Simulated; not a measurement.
# YRu2Li2, PBE with spin-orbit coupling: a self-consistent calculation at fixed positions

Program: an electronic-structure code (development build), plane waves with its own PAW datasets. The cell is a known structure type with other elements put in, at an estimated volume. It was generated, and needn't be a real material.

## Input

Lengths are in Å, energies in eV and positions fractional. Keys for the starting density, mixing and convergence are left out.

```yaml
crystal:
  lattice:
    - [0.0, 4.105243, 0.0]
    - [4.105243, 0.0, 0.0]
    - [2.052622, 2.052622, -4.779086]
  atoms:
    - { symbol: "Y", position: [0.0, 0.0, 0.0] }
    - { symbol: Ru, position: [0.75, 0.25, 0.5] }
    - { symbol: Ru, position: [0.25, 0.75, 0.5] }
    - { symbol: Li, position: [0.371, 0.371, 0.258] }
    - { symbol: Li, position: [0.629, 0.629, 0.742] }
kpoints:
  mp_grid: { grid: [5, 5, 4], shift: [0.5, 0.5, 0.5] }
magnetization:
  noncollinear: true
  spin_orbit: true
scf:
  occupations: { method: fermi_dirac }
hamiltonian:
  pseudopotentials: { kind: paw_fr }
  xc: pbe
basis:
  ecutwfc: 420
```

## Result

- Free energy: -16017.8214 eV per cell, -3203.5643 eV per atom (its zero depends on the PAW datasets)
- Energy extrapolated to zero smearing: -16017.7359 eV per cell
- Valence electrons: 49
- k-points at the start of the run: 30
- Spin: spinor wavefunctions, with every site's spin moment under 0.01 μB

Electrons near each atom are the smooth valence density's integral over a sphere (radii in Å: Y 1.40, Ru 1.40, Li 1.40). The spheres may overlap, only waves up to 11 Å⁻¹ are summed, and the values aren't ionic charges.

| Atom | Electrons |
|---|---|
| Y 1 | 8.85 |
| Ru 2 | 15.08 |
| Ru 3 | 15.08 |
| Li 4 | 3.64 |
| Li 5 | 3.64 |

Long-wave Fourier components of the smooth valence density, as its integral over the cell times exp(-iG·r), in electrons:

| h k l | d, Å | Re | Im |
|---|---|---|---|
| 0 0 1 | 4.779 | -18.5 | 0.00 |
| 0 1 0 | 3.772 | 3.64 | 0.00 |
| 0 1 1 | 3.772 | 3.64 | 0.00 |
| 1 0 0 | 3.772 | 3.64 | 0.00 |
| 1 0 1 | 3.772 | 3.64 | 0.00 |
| 1 1 1 | 2.903 | -10.0 | 0.00 |
| 1 -1 0 | 2.903 | -10.0 | 0.00 |
| 0 1 2 | 2.517 | 6.80 | 0.00 |
| 0 1 -1 | 2.517 | 6.80 | 0.00 |
| 1 0 2 | 2.517 | 6.80 | 0.00 |
| 1 0 -1 | 2.517 | 6.80 | 0.00 |
| 1 1 0 | 2.481 | 19.6 | 0.00 |
| 1 -1 1 | 2.481 | 19.6 | 0.00 |
| 1 -1 -1 | 2.481 | 19.6 | 0.00 |

This state isn't known to be the ground state.
